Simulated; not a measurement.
# VCs2H6, PBE0: a self-consistent calculation at fixed positions

Program: an electronic-structure code (development build), plane waves with its own PAW datasets. The cell is a known structure type with other elements put in, at an estimated volume. It was generated, and needn't be a real material.

## Input

Lengths are in Å, energies in eV and positions fractional. Keys for the starting density, mixing and convergence are left out.

```yaml
crystal:
  lattice:
    - [5.897191, 0.0, 0.0]
    - [-2.948596, 5.107121, 0.0]
    - [0.0, 0.0, 4.749645]
  atoms:
    - { symbol: V, position: [0.0, 0.0, 0.0] }
    - { symbol: Cs, position: [0.6667, 0.3333, 0.3072] }
    - { symbol: Cs, position: [0.3333, 0.6667, 0.6928] }
    - { symbol: H, position: [0.144, 0.856, 0.2083] }
    - { symbol: H, position: [0.144, 0.288, 0.2083] }
    - { symbol: H, position: [0.712, 0.856, 0.2083] }
    - { symbol: H, position: [0.856, 0.144, 0.7917] }
    - { symbol: H, position: [0.288, 0.144, 0.7917] }
    - { symbol: H, position: [0.856, 0.712, 0.7917] }
kpoints:
  mp_grid: { grid: [2, 2, 2], shift: [0, 0, 0] }
magnetization:
  spin_polarized: false
scf:
  occupations: { method: fermi_dirac }
hamiltonian:
  pseudopotentials: { kind: paw }
  xc: pbe0
basis:
  ecutwfc: 420
```

## Result

The hybrid ran on the mesh above. Its free energy and density were then corrected to a 4×4×4 mesh, by adding the change that a PBE run showed between the two meshes.

- Free energy: -14355.0142 eV per cell, -1595.0016 eV per atom (its zero depends on the PAW datasets)
- Valence electrons: 37
- k-points at the start of the run: 6
- Spin: not polarised

Electrons near each atom are the smooth valence density's integral over a sphere (radii in Å: V 1.40, Cs 1.40, H 0.66). The spheres may overlap, only waves up to 11 Å⁻¹ are summed, and the values aren't ionic charges.

| Atom | Electrons |
|---|---|
| V 1 | 12.11 |
| Cs 2 | 6.71 |
| Cs 3 | 6.71 |
| H 4 | 0.66 |
| H 5 | 0.66 |
| H 6 | 0.66 |
| H 7 | 0.66 |
| H 8 | 0.66 |
| H 9 | 0.66 |

Long-wave Fourier components of the smooth valence density, as its integral over the cell times exp(-iG·r), in electrons:

| h k l | d, Å | Re | Im |
|---|---|---|---|
| 0 1 0 | 5.107 | 6.79 | 0.00 |
| 1 0 0 | 5.107 | 6.79 | 0.00 |
| 1 -1 0 | 5.107 | 6.79 | 0.00 |
| 0 0 1 | 4.750 | 7.96 | 0.00 |
| 0 1 1 | 3.478 | 5.33 | 0.00 |
| 0 1 -1 | 3.478 | 16.0 | 0.00 |
| 1 0 1 | 3.478 | 16.0 | 0.00 |
| 1 0 -1 | 3.478 | 5.33 | 0.00 |
| 1 -1 1 | 3.478 | 5.34 | 0.00 |
| 1 -1 -1 | 3.478 | 16.0 | 0.00 |
| 1 1 0 | 2.949 | 12.6 | 0.00 |
| 1 -2 0 | 2.949 | 12.6 | 0.00 |
| 2 -1 0 | 2.949 | 12.6 | 0.00 |
| 0 2 0 | 2.554 | 3.39 | 0.00 |

This state isn't known to be the ground state.
